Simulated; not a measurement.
# Ir3, a composed functional: a self-consistent calculation at fixed positions

Program: an electronic-structure code (development build), plane waves with its own PAW datasets. The cell is a crystal's, with a point defect. It was generated, and needn't be a real material.

## Input

Lengths are in Å, energies in eV and positions fractional. Keys for the starting density, mixing and convergence are left out.

```yaml
crystal:
  lattice:
    - [3.899738, -0.186374, -0.121637]
    - [-0.186374, 4.056343, 0.013846]
    - [-0.121637, 0.013846, 3.848198]
  atoms:
    - { symbol: Ir, position: [0.97339, 0.469198, 0.445033] }
    - { symbol: Ir, position: [0.517003, 0.005336, 0.511444] }
    - { symbol: Ir, position: [0.507536, 0.447315, 0.005154] }
kpoints:
  mp_grid: { grid: [5, 5, 5], shift: [0.5, 0.5, 0.5] }
magnetization:
  spin_polarized: false
scf:
  occupations: { method: methfessel_paxton, width: 0.0255 }
  lower_state_search: "off"
hamiltonian:
  pseudopotentials: { kind: paw }
  xc: { exchange: r2scan, correlation: pbesol }
basis:
  ecutwfc: 500
```

## Result

- Free energy: -35882.0040 eV per cell, -11960.6680 eV per atom (its zero depends on the PAW datasets)
- Energy extrapolated to zero smearing: -35882.0040 eV per cell
- Valence electrons: 51
- k-points at the start of the run: 63
- Spin: not polarised

Electrons near each atom are the smooth valence density's integral over a sphere (radii in Å: Ir 1.40). The spheres may overlap, only waves up to 11 Å⁻¹ are summed, and the values aren't ionic charges.

| Atom | Electrons |
|---|---|
| Ir 1 | 15.91 |
| Ir 2 | 15.81 |
| Ir 3 | 15.92 |

Long-wave Fourier components of the smooth valence density, as its integral over the cell times exp(-iG·r), in electrons:

| h k l | d, Å | Re | Im |
|---|---|---|---|
| 0 1 0 | 4.043 | -11.4 | -6.87 |
| 1 0 0 | 3.881 | -12.1 | 3.92 |
| 0 0 1 | 3.842 | -11.2 | -3.62 |
| 1 -1 0 | 2.940 | -10.3 | -2.73 |
| 1 0 -1 | 2.820 | -9.09 | 1.41 |
| 0 1 1 | 2.789 | -10.0 | 3.08 |
| 0 1 -1 | 2.782 | -8.62 | -4.98 |
| 1 1 0 | 2.678 | -8.41 | 0.59 |
| 1 0 1 | 2.649 | -7.63 | -5.12 |
| 1 -1 -1 | 2.392 | 21.8 | -5.36 |
| 1 -1 1 | 2.282 | 20.2 | -1.67 |
| 1 1 -1 | 2.241 | 20.3 | 1.76 |
| 1 1 1 | 2.156 | 17.5 | 4.47 |
| 0 2 0 | 2.021 | 15.7 | 5.29 |

This state isn't known to be the ground state.
